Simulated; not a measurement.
# Bi2O9SrTa2, r2SCAN: a self-consistent calculation at fixed positions

Program: an electronic-structure code (development build), plane waves with its own PAW datasets. The cell is strained, with displaced atoms. It was generated, and needn't be a real material.

## Input

Lengths are in Å, energies in eV and positions fractional. Keys for the starting density, mixing and convergence are left out.

```yaml
crystal:
  lattice:
    - [-2.10297615, 2.09786473, 12.79324498]
    - [1.93641982, -1.85781108, 12.72973542]
    - [2.08926803, 1.84410295, -12.75575033]
  atoms:
    - { symbol: Bi, position: [0.18494894, 0.19894363, 0.98767098] }
    - { symbol: Bi, position: [0.83743061, 0.8095539, 0.0474272] }
    - { symbol: O, position: [0.50850284, 0.51375871, 0.02045601] }
    - { symbol: O, position: [0.35258075, 0.33672683, 0.98887972] }
    - { symbol: O, position: [0.64976579, 0.61961455, 0.96938128] }
    - { symbol: Sr, position: [0.99577846, 0.98359866, 0.97815963] }
    - { symbol: O, position: [0.75961861, 0.2504081, 0.51145742] }
    - { symbol: O, position: [0.23850853, 0.76034483, 0.50461622] }
    - { symbol: O, position: [0.58910475, 0.08941489, 0.52584344] }
    - { symbol: O, position: [0.08997421, 0.57249024, 0.5085263] }
    - { symbol: O, position: [0.43377848, 0.94021379, 0.53179147] }
    - { symbol: O, position: [0.91886041, 0.41857372, 0.4863045] }
    - { symbol: Ta, position: [0.41401798, 0.42410988, 0.00673718] }
    - { symbol: Ta, position: [0.60463106, 0.57325759, 0.00431188] }
kpoints:
  mp_grid: { grid: [5, 5, 6], shift: [0.5, 0.0, 0.0] }
magnetization:
  spin_polarized: false
scf:
  occupations: { method: fermi_dirac }
  lower_state_search: "off"
hamiltonian:
  pseudopotentials: { kind: paw }
  xc: r2scan
basis:
  ecutwfc: 500
```

## Result

- Free energy: -53392.4188 eV per cell, -3813.7442 eV per atom (its zero depends on the PAW datasets)
- Energy extrapolated to zero smearing: -53392.4112 eV per cell
- Valence electrons: 120
- k-points at the start of the run: 76
- Spin: not polarised

Electrons near each atom are the smooth valence density's integral over a sphere (radii in Å: Bi 1.40, O 0.95, Sr 1.40, Ta 1.40). The spheres may overlap, only waves up to 11 Å⁻¹ are summed, and the values aren't ionic charges.

| Atom | Electrons |
|---|---|
| Bi 1 | 12.45 |
| Bi 2 | 12.44 |
| O 3 | 5.73 |
| O 4 | 5.91 |
| O 5 | 6.01 |
| Sr 6 | 8.01 |
| O 7 | 5.64 |
| O 8 | 5.65 |
| O 9 | 5.80 |
| O 10 | 5.83 |
| O 11 | 5.80 |
| O 12 | 5.83 |
| Ta 13 | 12.43 |
| Ta 14 | 12.71 |

Long-wave Fourier components of the smooth valence density, as the integral over the cell of the density times exp(-iG·r), in electrons:

| h k l | d, Å | Re | Im |
|---|---|---|---|
| 1 1 -1 | 12.759 | 2.43 | -0.88 |
| 2 2 -2 | 6.380 | 3.38 | 0.81 |
| 3 3 -3 | 4.253 | -21.1 | -0.02 |
| 1 0 -1 | 3.984 | -13.5 | 1.67 |
| 0 1 0 | 3.968 | -13.4 | -1.27 |
| 1 0 0 | 3.906 | -9.49 | 1.08 |
| 0 1 -1 | 3.884 | -16.8 | -1.54 |
| 2 1 -2 | 3.657 | -2.94 | -2.97 |
| 1 2 -1 | 3.620 | -6.18 | 2.44 |
| 2 1 -1 | 3.602 | -5.83 | 1.17 |
| 1 2 -2 | 3.551 | -1.86 | -1.70 |
| 4 4 -4 | 3.190 | -11.4 | 0.13 |
| 3 2 -3 | 3.181 | 27.6 | -2.04 |
| 3 2 -2 | 3.148 | 29.6 | -1.19 |

This state isn't known to be the ground state.
